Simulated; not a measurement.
# Na3Te3O3Mo, BLYP: a self-consistent calculation at fixed positions

Program: an electronic-structure code (development build), plane waves with its own PAW datasets. The cell is a known structure type with other elements put in, at an estimated volume. It was generated, and needn't be a real material.

## Input

Lengths are in Å, energies in eV and positions fractional. Keys for the starting density, mixing and convergence are left out.

```yaml
crystal:
  lattice:
    - [0.0, -3.67011, 5.27992]
    - [3.101106, -1.962869, -5.27992]
    - [6.666533, 0.0, 0.0]
  atoms:
    - { symbol: Na, position: [0.2275, 0.455, 0.3175] }
    - { symbol: Te, position: [0.8246, 0.9566, 0.6908] }
    - { symbol: Te, position: [0.3526, 0.1772, 0.6908] }
    - { symbol: Te, position: [0.132, 0.4846, 0.6908] }
    - { symbol: O, position: [0.2542, 0.1548, 0.1533] }
    - { symbol: O, position: [0.6919, 0.9461, 0.1533] }
    - { symbol: O, position: [0.9006, 0.5925, 0.1533] }
    - { symbol: Mo, position: [0.0, 0.0, 0.0] }
    - { symbol: Na, position: [0.7349, 0.4698, 0.7953] }
    - { symbol: Na, position: [0.51, 0.02, 0.47] }
kpoints:
  mp_grid: { grid: [4, 4, 3], shift: [0.0, 0.0, 0.5] }
magnetization:
  spin_polarized: false
scf:
  occupations: { method: cold, width: 0.2447 }
  lower_state_search: "off"
hamiltonian:
  pseudopotentials: { kind: paw }
  xc: blyp
basis:
  ecutwfc: 420
```

## Result

- Free energy: -32131.5571 eV per cell, -3213.1557 eV per atom (its zero depends on the PAW datasets)
- Energy extrapolated to zero smearing: -32131.5458 eV per cell
- Valence electrons: 107
- k-points at the start of the run: 26
- Spin: not polarised

Electrons near each atom are the smooth valence density's integral over a sphere (radii in Å: Na 1.40, Te 1.40, O 0.95, Mo 1.40). The spheres may overlap, only waves up to 11 Å⁻¹ are summed, and the values aren't ionic charges.

| Atom | Electrons |
|---|---|
| Na 1 | 8.48 |
| Te 2 | 14.45 |
| Te 3 | 14.45 |
| Te 4 | 14.45 |
| O 5 | 5.50 |
| O 6 | 5.50 |
| O 7 | 5.50 |
| Mo 8 | 13.28 |
| Na 9 | 8.58 |
| Na 10 | 8.60 |

Long-wave Fourier components of the smooth valence density, as its integral over the cell times exp(-iG·r), in electrons:

| h k l | d, Å | Re | Im |
|---|---|---|---|
| 0 0 1 | 5.537 | -2.49 | 22.3 |
| 1 -1 0 | 5.280 | 12.9 | 5.06 |
| 0 1 1 | 5.280 | 12.9 | 5.06 |
| 1 0 0 | 5.280 | 12.9 | -5.06 |
| 0 1 0 | 4.625 | 11.9 | -13.3 |
| 1 -1 -1 | 4.625 | 11.9 | -13.3 |
| 1 0 1 | 4.625 | 11.9 | 13.3 |
| 1 -1 1 | 3.329 | 18.3 | -4.99 |
| 0 1 2 | 3.329 | 18.3 | -4.99 |
| 1 0 -1 | 3.329 | 18.3 | 4.99 |
| 1 1 1 | 3.215 | 11.1 | -10.9 |
| 1 -2 -1 | 3.215 | 11.1 | -10.9 |
| 2 -1 0 | 3.215 | 11.1 | 10.9 |
| 0 1 -1 | 2.853 | -3.70 | 4.14 |

This state isn't known to be the ground state.
